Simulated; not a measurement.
# Pd3Sm, PBE: a self-consistent calculation at fixed positions

Program: an electronic-structure code (development build), plane waves with its own PAW datasets. The cell is a crystal's, with a point defect. It was generated, and needn't be a real material.

## Input

Lengths are in Å, energies in eV and positions fractional. Keys for the starting density, mixing and convergence are left out.

```yaml
crystal:
  lattice:
    - [4.151389, 0.001611, -0.001063]
    - [0.001611, 4.084053, 0.003113]
    - [-0.001063, 0.003113, 4.176033]
  atoms:
    - { symbol: Pd, position: [0.989544, 0.914949, 0.996216] }
    - { symbol: Pd, position: [0.000917, 0.475436, 0.535417] }
    - { symbol: Pd, position: [0.46979, 0.996806, 0.508461] }
    - { symbol: Sm, position: [0.474678, 0.510044, 0.943289] }
kpoints:
  mp_grid: { grid: [4, 5, 4], shift: [0.0, 0.5, 0.5] }
magnetization:
  spin_polarized: false
scf:
  occupations: { method: fermi_dirac }
  lower_state_search: "off"
hamiltonian:
  pseudopotentials: { kind: paw }
  xc: pbe
basis:
  ecutwfc: 420
```

## Result

- Free energy: -29160.8252 eV per cell, -7290.2063 eV per atom (its zero depends on the PAW datasets)
- Energy extrapolated to zero smearing: -29160.4197 eV per cell
- Valence electrons: 70
- k-points at the start of the run: 40
- Spin: not polarised

Electrons near each atom are the smooth valence density's integral over a sphere (radii in Å: Pd 1.40, Sm 1.40). The spheres may overlap, only waves up to 11 Å⁻¹ are summed, and the values aren't ionic charges.

| Atom | Electrons |
|---|---|
| Pd 1 | 17.38 |
| Pd 2 | 17.38 |
| Pd 3 | 17.33 |
| Sm 4 | 14.01 |

Long-wave Fourier components of the smooth valence density, as its integral over the cell times exp(-iG·r), in electrons:

| h k l | d, Å | Re | Im |
|---|---|---|---|
| 0 0 1 | 4.176 | -3.36 | 8.21 |
| 1 0 0 | 4.151 | 3.39 | -3.62 |
| 0 1 0 | 4.084 | 1.24 | 6.03 |
| 1 0 -1 | 2.945 | 3.07 | 2.45 |
| 1 0 1 | 2.943 | 4.25 | 0.98 |
| 0 1 1 | 2.922 | 1.57 | 3.21 |
| 0 1 -1 | 2.918 | 1.45 | 12.4 |
| 1 1 0 | 2.913 | -4.63 | 3.20 |
| 1 -1 0 | 2.910 | -4.11 | -3.39 |
| 1 1 1 | 2.390 | 32.1 | 9.10 |
| 1 -1 -1 | 2.389 | 33.2 | -2.66 |
| 1 1 -1 | 2.388 | 31.9 | 9.23 |
| 1 -1 1 | 2.386 | 31.9 | -2.85 |
| 0 0 2 | 2.088 | 26.9 | -0.34 |

This state isn't known to be the ground state.
